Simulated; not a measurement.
# P3Ag3Ca3, PBE: a self-consistent calculation at fixed positions

Program: an electronic-structure code (development build), plane waves with its own PAW datasets. The cell is disordered. It was generated, and needn't be a real material.

## Input

Lengths are in Å, energies in eV and positions fractional. Keys for the starting density, mixing and convergence are left out.

```yaml
crystal:
  lattice:
    - [5.504552, -0.04517, -0.125097]
    - [-0.612908, 5.547331, 0.386872]
    - [-0.590117, 0.969633, 6.073306]
  atoms:
    - { symbol: P, position: [0.404624, 0.508036, 0.230875] }
    - { symbol: P, position: [0.171926, 0.700287, 0.896644] }
    - { symbol: Ag, position: [0.017859, 0.664048, 0.305445] }
    - { symbol: Ag, position: [0.374412, 0.503028, 0.641129] }
    - { symbol: Ag, position: [0.741222, 0.330292, 0.091999] }
    - { symbol: Ca, position: [0.214764, 0.133465, 0.032177] }
    - { symbol: Ca, position: [0.654119, 0.865553, 0.939428] }
    - { symbol: Ca, position: [0.043693, 0.095926, 0.508218] }
    - { symbol: P, position: [0.829195, 0.628823, 0.663949] }
kpoints:
  mp_grid: { grid: [4, 4, 3], shift: [0.5, 0.5, 0.5] }
magnetization:
  spin_polarized: false
scf:
  occupations: { method: fermi_dirac }
  lower_state_search: "off"
hamiltonian:
  pseudopotentials: { kind: paw }
  xc: pbe
basis:
  ecutwfc: 420
```

## Result

- Free energy: -30489.6814 eV per cell, -3387.7424 eV per atom (its zero depends on the PAW datasets)
- Energy extrapolated to zero smearing: -30489.6163 eV per cell
- Valence electrons: 102
- k-points at the start of the run: 24
- Spin: not polarised

Electrons near each atom are the smooth valence density's integral over a sphere (radii in Å: P 1.39, Ag 1.40, Ca 1.40). The spheres may overlap, only waves up to 11 Å⁻¹ are summed, and the values aren't ionic charges.

| Atom | Electrons |
|---|---|
| P 1 | 4.66 |
| P 2 | 4.80 |
| Ag 3 | 18.28 |
| Ag 4 | 18.23 |
| Ag 5 | 18.21 |
| Ca 6 | 8.70 |
| Ca 7 | 8.70 |
| Ca 8 | 8.57 |
| P 9 | 4.64 |

Long-wave Fourier components of the smooth valence density, as the integral over the cell of the density times exp(-iG·r), in electrons:

| h k l | d, Å | Re | Im |
|---|---|---|---|
| 0 0 1 | 5.980 | 6.89 | -8.47 |
| 1 0 0 | 5.442 | 9.22 | -2.50 |
| 0 1 0 | 5.415 | -23.2 | 1.89 |
| 0 1 1 | 4.550 | 7.87 | -9.79 |
| 1 0 -1 | 4.229 | -17.4 | 36.1 |
| 1 -1 0 | 4.034 | 3.34 | -4.94 |
| 1 0 1 | 3.848 | 1.61 | -1.99 |
| 1 -1 -1 | 3.784 | 7.18 | -26.8 |
| 1 1 0 | 3.669 | 12.6 | 9.77 |
| 0 1 -1 | 3.631 | 9.78 | -11.4 |
| 1 1 1 | 3.257 | -3.53 | -10.8 |
| 1 -1 1 | 3.029 | -32.7 | 11.0 |
| 1 1 -1 | 3.012 | -4.85 | -14.5 |
| 0 0 2 | 2.990 | 5.48 | -15.0 |

This state isn't known to be the ground state.
